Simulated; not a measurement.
# Te2Rb4O6, r2SCAN: a self-consistent calculation at fixed positions

Program: an electronic-structure code (development build), plane waves with its own PAW datasets. The cell is disordered. It was generated, and needn't be a real material.

## Input

Lengths are in Å, energies in eV and positions fractional. Keys for the starting density, mixing and convergence are left out.

```yaml
crystal:
  lattice:
    - [5.664155, -0.526931, -0.424334]
    - [0.775113, 6.013287, -1.275409]
    - [-0.272155, -1.121899, 8.50446]
  atoms:
    - { symbol: Te, position: [0.205191, 0.888124, 0.772031] }
    - { symbol: Te, position: [0.549764, 0.639716, 0.588996] }
    - { symbol: Rb, position: [0.983837, 0.161791, 0.11984] }
    - { symbol: Rb, position: [0.826748, 0.763887, 0.32201] }
    - { symbol: O, position: [0.76509, 0.867166, 0.818807] }
    - { symbol: O, position: [0.731352, 0.23622, 0.390238] }
    - { symbol: Rb, position: [0.359546, 0.500047, 0.993495] }
    - { symbol: Rb, position: [0.808434, 0.244017, 0.712235] }
    - { symbol: O, position: [0.522665, 0.344392, 0.256715] }
    - { symbol: O, position: [0.687705, 0.803297, 0.005495] }
    - { symbol: O, position: [0.96781, 0.708054, 0.914668] }
    - { symbol: O, position: [0.154346, 0.598438, 0.518553] }
kpoints:
  mp_grid: { grid: [3, 3, 3], shift: [0.0, 0.5, 0.5] }
magnetization:
  spin_polarized: false
scf:
  occupations: { method: gaussian, width: 0.0119 }
  lower_state_search: "off"
hamiltonian:
  pseudopotentials: { kind: paw }
  xc: r2scan
basis:
  ecutwfc: 500
```

## Result

- Free energy: -30498.9779 eV per cell, -2541.5815 eV per atom (its zero depends on the PAW datasets)
- Energy extrapolated to zero smearing: -30498.9776 eV per cell
- Valence electrons: 104
- k-points at the start of the run: 14
- Spin: not polarised

Electrons near each atom are the smooth valence density's integral over a sphere (radii in Å: Te 1.40, Rb 1.40, O 0.95). The spheres may overlap, only waves up to 11 Å⁻¹ are summed, and the values aren't ionic charges.

| Atom | Electrons |
|---|---|
| Te 1 | 14.06 |
| Te 2 | 13.98 |
| Rb 3 | 7.51 |
| Rb 4 | 7.50 |
| O 5 | 5.43 |
| O 6 | 5.39 |
| Rb 7 | 7.50 |
| Rb 8 | 7.51 |
| O 9 | 5.36 |
| O 10 | 5.42 |
| O 11 | 5.43 |
| O 12 | 5.46 |

Long-wave Fourier components of the smooth valence density, as its integral over the cell times exp(-iG·r), in electrons:

| h k l | d, Å | Re | Im |
|---|---|---|---|
| 0 0 1 | 8.060 | 0.49 | 16.8 |
| 0 1 0 | 5.837 | -3.83 | 20.9 |
| 0 1 -1 | 5.714 | 30.9 | -7.64 |
| 1 0 0 | 5.678 | -0.17 | 12.9 |
| 1 0 -1 | 4.830 | 0.09 | -6.44 |
| 1 0 1 | 4.474 | 18.6 | -2.70 |
| 1 1 -1 | 4.193 | -19.8 | -1.11 |
| 0 1 1 | 4.122 | -8.86 | 7.56 |
| 1 1 0 | 4.111 | 19.3 | 2.02 |
| 1 -1 0 | 4.030 | 10.9 | 3.54 |
| 0 0 2 | 4.030 | -3.47 | 1.80 |
| 0 1 -2 | 3.994 | -13.2 | 0.78 |
| 1 -1 1 | 3.881 | 10.6 | -6.09 |
| 1 1 -2 | 3.422 | 9.49 | 13.6 |

This state isn't known to be the ground state.
